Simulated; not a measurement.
# La2Ni2Mg4, r2SCAN: a self-consistent calculation at fixed positions

Program: an electronic-structure code (development build), plane waves with its own PAW datasets. The cell is strained, with displaced atoms. It was generated, and needn't be a real material.

## Input

Lengths are in Å, energies in eV and positions fractional. Keys for the starting density, mixing and convergence are left out.

```yaml
crystal:
  lattice:
    - [4.403407, -0.027609, 0.004017]
    - [2.235354, -5.214626, -0.011884]
    - [-0.007945, -0.022545, -8.477527]
  atoms:
    - { symbol: La, position: [0.454702, 0.132885, 0.748672] }
    - { symbol: La, position: [0.576165, 0.88914, 0.25072] }
    - { symbol: Ni, position: [0.657891, 0.634507, 0.795686] }
    - { symbol: Ni, position: [0.25748, 0.48996, 0.214485] }
    - { symbol: Mg, position: [0.158892, 0.677987, 0.960487] }
    - { symbol: Mg, position: [0.811037, 0.293469, 0.453061] }
    - { symbol: Mg, position: [0.798827, 0.362344, 0.015133] }
    - { symbol: Mg, position: [0.202392, 0.659095, 0.494849] }
kpoints:
  mp_grid: { grid: [5, 4, 2], shift: [0.5, 0.5, 0.5] }
magnetization:
  spin_polarized: false
scf:
  occupations: { method: gaussian, width: 0.0773 }
  lower_state_search: "off"
hamiltonian:
  pseudopotentials: { kind: paw }
  xc: r2scan
basis:
  ecutwfc: 500
```

## Result

- Free energy: -31925.3139 eV per cell, -3990.6642 eV per atom (its zero depends on the PAW datasets)
- Energy extrapolated to zero smearing: -31925.3063 eV per cell
- Valence electrons: 98
- k-points at the start of the run: 20
- Spin: not polarised

Electrons near each atom are the smooth valence density's integral over a sphere (radii in Å: La 1.40, Ni 1.38, Mg 1.40). The spheres may overlap, only waves up to 11 Å⁻¹ are summed, and the values aren't ionic charges.

| Atom | Electrons |
|---|---|
| La 1 | 8.21 |
| La 2 | 8.18 |
| Ni 3 | 17.56 |
| Ni 4 | 17.55 |
| Mg 5 | 9.15 |
| Mg 6 | 8.90 |
| Mg 7 | 9.09 |
| Mg 8 | 8.97 |

Long-wave Fourier components of the smooth valence density, as its integral over the cell times exp(-iG·r), in electrons:

| h k l | d, Å | Re | Im |
|---|---|---|---|
| 0 0 1 | 8.477 | 8.74 | -1.91 |
| 0 1 0 | 5.200 | -32.9 | 10.7 |
| 0 1 1 | 4.443 | -16.5 | 9.91 |
| 0 1 -1 | 4.422 | -1.09 | -0.33 |
| 0 0 2 | 4.239 | -9.62 | 9.13 |
| 1 1 0 | 4.073 | 4.72 | 3.69 |
| 1 0 0 | 4.036 | -8.02 | -0.76 |
| 1 1 1 | 3.672 | 17.0 | -6.56 |
| 1 1 -1 | 3.671 | -25.0 | 1.91 |
| 1 0 -1 | 3.650 | 17.3 | 9.43 |
| 1 0 1 | 3.639 | -19.5 | -5.81 |
| 0 1 2 | 3.294 | -5.94 | -8.13 |
| 0 1 -2 | 3.277 | 8.02 | -6.10 |
| 1 1 2 | 2.938 | 37.1 | 1.43 |

This state isn't known to be the ground state.
